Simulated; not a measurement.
# I2Ni4, PBE: a self-consistent calculation at fixed positions

Program: an electronic-structure code (development build), plane waves with its own PAW datasets. The cell is a known structure type with other elements put in, then strained and with its atoms displaced. It was generated, and needn't be a real material.

## Input

Lengths are in Å, energies in eV and positions fractional. Keys for the starting density, mixing and convergence are left out.

```yaml
crystal:
  lattice:
    - [3.490882, -0.002901, -0.003337]
    - [-0.005023, 5.998625, -0.006849]
    - [-0.005332, -0.00632, 5.579168]
  atoms:
    - { symbol: I, position: [0.995846, 0.993469, 0.00722] }
    - { symbol: I, position: [0.495307, 0.495721, 0.503727] }
    - { symbol: Ni, position: [0.007479, 0.3407, 0.236848] }
    - { symbol: Ni, position: [0.495266, 0.144826, 0.749244] }
    - { symbol: Ni, position: [0.005135, 0.657571, 0.753766] }
    - { symbol: Ni, position: [0.505399, 0.863423, 0.263906] }
kpoints:
  mp_grid: { grid: [5, 3, 3], shift: [0.0, 0.0, 0.0] }
magnetization:
  spin_polarized: false
scf:
  occupations: { method: fermi_dirac }
  lower_state_search: "off"
hamiltonian:
  pseudopotentials: { kind: paw }
  xc: pbe
basis:
  ecutwfc: 420
```

## Result

- Free energy: -38379.1645 eV per cell, -6396.5274 eV per atom (its zero depends on the PAW datasets)
- Energy extrapolated to zero smearing: -38379.0446 eV per cell
- Valence electrons: 106
- k-points at the start of the run: 23
- Spin: not polarised

Electrons near each atom are the smooth valence density's integral over a sphere (radii in Å: I 1.40, Ni 1.38). The spheres may overlap, only waves up to 11 Å⁻¹ are summed, and the values aren't ionic charges.

| Atom | Electrons |
|---|---|
| I 1 | 15.49 |
| I 2 | 15.41 |
| Ni 3 | 17.59 |
| Ni 4 | 17.60 |
| Ni 5 | 17.64 |
| Ni 6 | 17.64 |

Long-wave Fourier components of the smooth valence density, as its integral over the cell times exp(-iG·r), in electrons:

| h k l | d, Å | Re | Im |
|---|---|---|---|
| 0 1 0 | 5.999 | 2.98 | -0.44 |
| 0 0 1 | 5.579 | 0.22 | -0.20 |
| 0 1 -1 | 4.090 | 25.0 | 0.74 |
| 0 1 1 | 4.081 | 21.0 | -2.47 |
| 1 0 0 | 3.491 | -0.01 | -1.14 |
| 1 -1 0 | 3.019 | -11.1 | 0.15 |
| 1 1 0 | 3.015 | -12.9 | 2.28 |
| 0 2 0 | 2.999 | 3.56 | 1.52 |
| 1 0 -1 | 2.962 | 21.7 | 1.13 |
| 1 0 1 | 2.957 | 23.1 | -0.22 |
| 0 0 2 | 2.790 | -33.4 | -0.70 |
| 1 -1 -1 | 2.656 | -41.8 | 0.45 |
| 1 1 -1 | 2.656 | 40.6 | -0.78 |
| 1 -1 1 | 2.655 | 41.8 | -1.05 |

This state isn't known to be the ground state.
